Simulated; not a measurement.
# Se6PtK2, r2SCAN: a self-consistent calculation at fixed positions

Program: an electronic-structure code (development build), plane waves with its own PAW datasets. The cell is a slab in vacuum. It was generated, and needn't be a real material.

## Input

Lengths are in Å, energies in eV and positions fractional. Keys for the starting density, mixing and convergence are left out.

```yaml
crystal:
  lattice:
    - [6.677623, 0.0, 0.0]
    - [3.398303, 5.761219, 0.0]
    - [0.0, 0.0, 21.23507137]
  atoms:
    - { symbol: Se, position: [0.823358, 0.879887, 0.46149156] }
    - { symbol: Se, position: [0.306994, 0.860833, 0.46612977] }
    - { symbol: Se, position: [0.816104, 0.317073, 0.46856996] }
    - { symbol: Se, position: [0.163257, 0.130702, 0.59071206] }
    - { symbol: Se, position: [0.118024, 0.702721, 0.59323323] }
    - { symbol: Se, position: [0.70014, 0.163075, 0.59971879] }
    - { symbol: Pt, position: [0.994554, 0.986127, 0.40028121] }
    - { symbol: K, position: [0.670898, 0.664911, 0.58736156] }
    - { symbol: K, position: [0.324347, 0.323421, 0.46812776] }
kpoints:
  mp_grid: { grid: [3, 3, 1], shift: [0.5, 0.0, 0.0] }
magnetization:
  spin_polarized: false
scf:
  occupations: { method: gaussian, width: 0.0781 }
  lower_state_search: "off"
hamiltonian:
  pseudopotentials: { kind: paw }
  xc: r2scan
efield:
  axis: 3
  dipole_correction: true
basis:
  ecutwfc: 500
```

## Result

- Free energy: -48488.3197 eV per cell, -5387.5911 eV per atom (its zero depends on the PAW datasets)
- Energy extrapolated to zero smearing: -48488.3062 eV per cell
- Valence electrons: 132
- k-points at the start of the run: 5
- Spin: not polarised

Electrons near each atom are the smooth valence density's integral over a sphere (radii in Å: Se 1.40, Pt 1.40, K 1.40). The spheres may overlap, only waves up to 11 Å⁻¹ are summed, and the values aren't ionic charges.

| Atom | Electrons |
|---|---|
| Se 1 | 15.39 |
| Se 2 | 15.01 |
| Se 3 | 14.93 |
| Se 4 | 14.66 |
| Se 5 | 14.68 |
| Se 6 | 14.65 |
| Pt 7 | 17.36 |
| K 8 | 7.86 |
| K 9 | 7.85 |

Long-wave Fourier components of the smooth valence density, as its integral over the cell times exp(-iG·r), in electrons:

| h k l | d, Å | Re | Im |
|---|---|---|---|
| 0 0 1 | 21.235 | -116 | 8.82 |
| 0 0 2 | 10.617 | 76.1 | -11.3 |
| 0 0 3 | 7.078 | -26.8 | 4.25 |
| 1 1 0 | 5.803 | 31.1 | 2.16 |
| 0 1 0 | 5.761 | 34.8 | -0.21 |
| 1 0 0 | 5.752 | 29.2 | 4.60 |
| 1 1 1 | 5.598 | -28.2 | -6.24 |
| 1 1 -1 | 5.598 | -24.2 | 4.99 |
| 0 1 1 | 5.560 | -26.1 | -6.35 |
| 0 1 -1 | 5.560 | -33.2 | 6.07 |
| 1 0 1 | 5.552 | -21.8 | -8.76 |
| 1 0 -1 | 5.552 | -26.8 | 0.21 |
| 0 0 4 | 5.309 | -14.4 | 11.3 |
| 1 1 2 | 5.092 | 16.7 | 6.31 |

This state isn't known to be the ground state.
